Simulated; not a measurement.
# Rb2B2H7, a composed functional: a self-consistent calculation at fixed positions

Program: an electronic-structure code (development build), plane waves with its own PAW datasets. The cell is a crystal's, with a point defect. It was generated, and needn't be a real material.

## Input

Lengths are in Å, energies in eV and positions fractional. Keys for the starting density, mixing and convergence are left out.

```yaml
crystal:
  lattice:
    - [5.565933, 0.083267, 0.12891]
    - [0.083267, 5.461213, -0.152591]
    - [0.093917, -0.11117, 3.914943]
  atoms:
    - { symbol: Rb, position: [0.264732, 0.229541, 0.334341] }
    - { symbol: Rb, position: [0.744376, 0.74344, 0.641409] }
    - { symbol: B, position: [0.222247, 0.729809, 0.996971] }
    - { symbol: B, position: [0.748067, 0.258351, 0.979656] }
    - { symbol: H, position: [0.404649, 0.708632, 0.147061] }
    - { symbol: H, position: [0.717593, 0.442689, 0.162157] }
    - { symbol: H, position: [0.769206, 0.083543, 0.17563] }
    - { symbol: H, position: [0.929152, 0.273747, 0.819189] }
    - { symbol: H, position: [0.248713, 0.569945, 0.814468] }
    - { symbol: H, position: [0.580211, 0.246058, 0.809024] }
    - { symbol: H, position: [0.24503, 0.926791, 0.841097] }
kpoints:
  mp_grid: { grid: [3, 4, 5], shift: [0.5, 0.5, 0.0] }
magnetization:
  spin_polarized: false
scf:
  occupations: { method: fermi_dirac }
  lower_state_search: "off"
hamiltonian:
  pseudopotentials: { kind: paw }
  xc: { exchange: { rpw86: 0.49, rpbe: 0.51 }, correlation: pbesol }
basis:
  ecutwfc: 420
```

## Result

- Free energy: -7022.5880 eV per cell, -638.4171 eV per atom (its zero depends on the PAW datasets)
- Energy extrapolated to zero smearing: -7022.5426 eV per cell
- Valence electrons: 31
- k-points at the start of the run: 30
- Spin: not polarised

Electrons near each atom are the smooth valence density's integral over a sphere (radii in Å: Rb 1.40, B 1.15, H 0.66). The spheres may overlap, only waves up to 11 Å⁻¹ are summed, and the values aren't ionic charges.

| Atom | Electrons |
|---|---|
| Rb 1 | 7.51 |
| Rb 2 | 7.51 |
| B 3 | 3.34 |
| B 4 | 3.69 |
| H 5 | 0.81 |
| H 6 | 0.82 |
| H 7 | 0.77 |
| H 8 | 0.84 |
| H 9 | 0.89 |
| H 10 | 0.84 |
| H 11 | 0.77 |

Long-wave Fourier components of the smooth valence density, as its integral over the cell times exp(-iG·r), in electrons:

| h k l | d, Å | Re | Im |
|---|---|---|---|
| 1 0 0 | 5.559 | -1.23 | 0.38 |
| 0 1 0 | 5.453 | -0.27 | -0.88 |
| 1 1 0 | 3.957 | -4.14 | -0.73 |
| 0 0 1 | 3.907 | 0.50 | 0.67 |
| 1 -1 0 | 3.831 | 4.42 | -0.76 |
| 1 0 1 | 3.272 | -5.87 | 0.36 |
| 0 1 -1 | 3.266 | 5.94 | -0.14 |
| 1 0 -1 | 3.126 | 5.92 | -1.28 |
| 0 1 1 | 3.093 | -6.68 | -1.37 |
| 1 -1 1 | 2.842 | -8.09 | -0.60 |
| 1 1 -1 | 2.790 | 8.26 | -0.37 |
| 2 0 0 | 2.780 | -11.5 | 0.42 |
| 1 1 1 | 2.770 | 7.53 | 0.53 |
| 0 2 0 | 2.726 | -9.77 | -1.68 |

This state isn't known to be the ground state.
